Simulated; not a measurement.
# Sn2Sr2AuPd, a composed functional: a self-consistent calculation at fixed positions

Program: an electronic-structure code (development build), plane waves with its own PAW datasets. The cell is a crystal's, with a point defect. It was generated, and needn't be a real material.

## Input

Lengths are in Å, energies in eV and positions fractional. Keys for the starting density, mixing and convergence are left out.

```yaml
crystal:
  lattice:
    - [2.394195, 4.137358, 0.001814]
    - [-2.334641, 4.102975, 0.027002]
    - [-0.04006, 0.02646, 7.478998]
  atoms:
    - { symbol: Sn, position: [0.716748, 0.647751, 0.49285] }
    - { symbol: Sn, position: [0.315669, 0.36064, 0.00682] }
    - { symbol: Sr, position: [0.013278, 0.99754, 0.232172] }
    - { symbol: Sr, position: [0.046001, 0.009491, 0.745902] }
    - { symbol: Au, position: [0.691096, 0.624011, 0.060484] }
    - { symbol: Pd, position: [0.338975, 0.338969, 0.583578] }
kpoints:
  mp_grid: { grid: [4, 5, 3], shift: [0.0, 0.0, 0.0] }
magnetization:
  spin_polarized: false
scf:
  occupations: { method: fermi_dirac }
  lower_state_search: "off"
hamiltonian:
  pseudopotentials: { kind: paw }
  xc: { exchange: r2scan, correlation: pbesol }
basis:
  ecutwfc: 500
```

## Result

- Free energy: -39393.6316 eV per cell, -6565.6053 eV per atom (its zero depends on the PAW datasets)
- Energy extrapolated to zero smearing: -39393.5767 eV per cell
- Valence electrons: 85
- k-points at the start of the run: 31
- Spin: not polarised

Electrons near each atom are the smooth valence density's integral over a sphere (radii in Å: Sn 1.40, Sr 1.40, Au 1.40, Pd 1.40). The spheres may overlap, only waves up to 11 Å⁻¹ are summed, and the values aren't ionic charges.

| Atom | Electrons |
|---|---|
| Sn 1 | 12.33 |
| Sn 2 | 12.44 |
| Sr 3 | 8.17 |
| Sr 4 | 8.15 |
| Au 5 | 18.03 |
| Pd 6 | 17.33 |

Long-wave Fourier components of the smooth valence density, as its integral over the cell times exp(-iG·r), in electrons:

| h k l | d, Å | Re | Im |
|---|---|---|---|
| 0 0 1 | 7.479 | 2.49 | 0.84 |
| 1 0 0 | 4.127 | -6.77 | -0.16 |
| 1 1 0 | 4.120 | -11.2 | -1.73 |
| 0 1 0 | 4.075 | -18.0 | -1.77 |
| 0 0 2 | 3.739 | 24.5 | -22.9 |
| 1 0 -1 | 3.622 | -11.4 | 5.26 |
| 1 1 1 | 3.619 | -6.52 | -7.14 |
| 1 0 1 | 3.604 | 11.7 | 1.97 |
| 0 1 1 | 3.598 | 6.87 | 4.38 |
| 1 1 -1 | 3.598 | 11.5 | -5.57 |
| 0 1 -1 | 3.559 | -12.3 | 3.25 |
| 1 0 -2 | 2.779 | -16.0 | -1.94 |
| 1 1 2 | 2.779 | -19.4 | 6.24 |
| 0 1 2 | 2.773 | -29.9 | 10.6 |

This state isn't known to be the ground state.
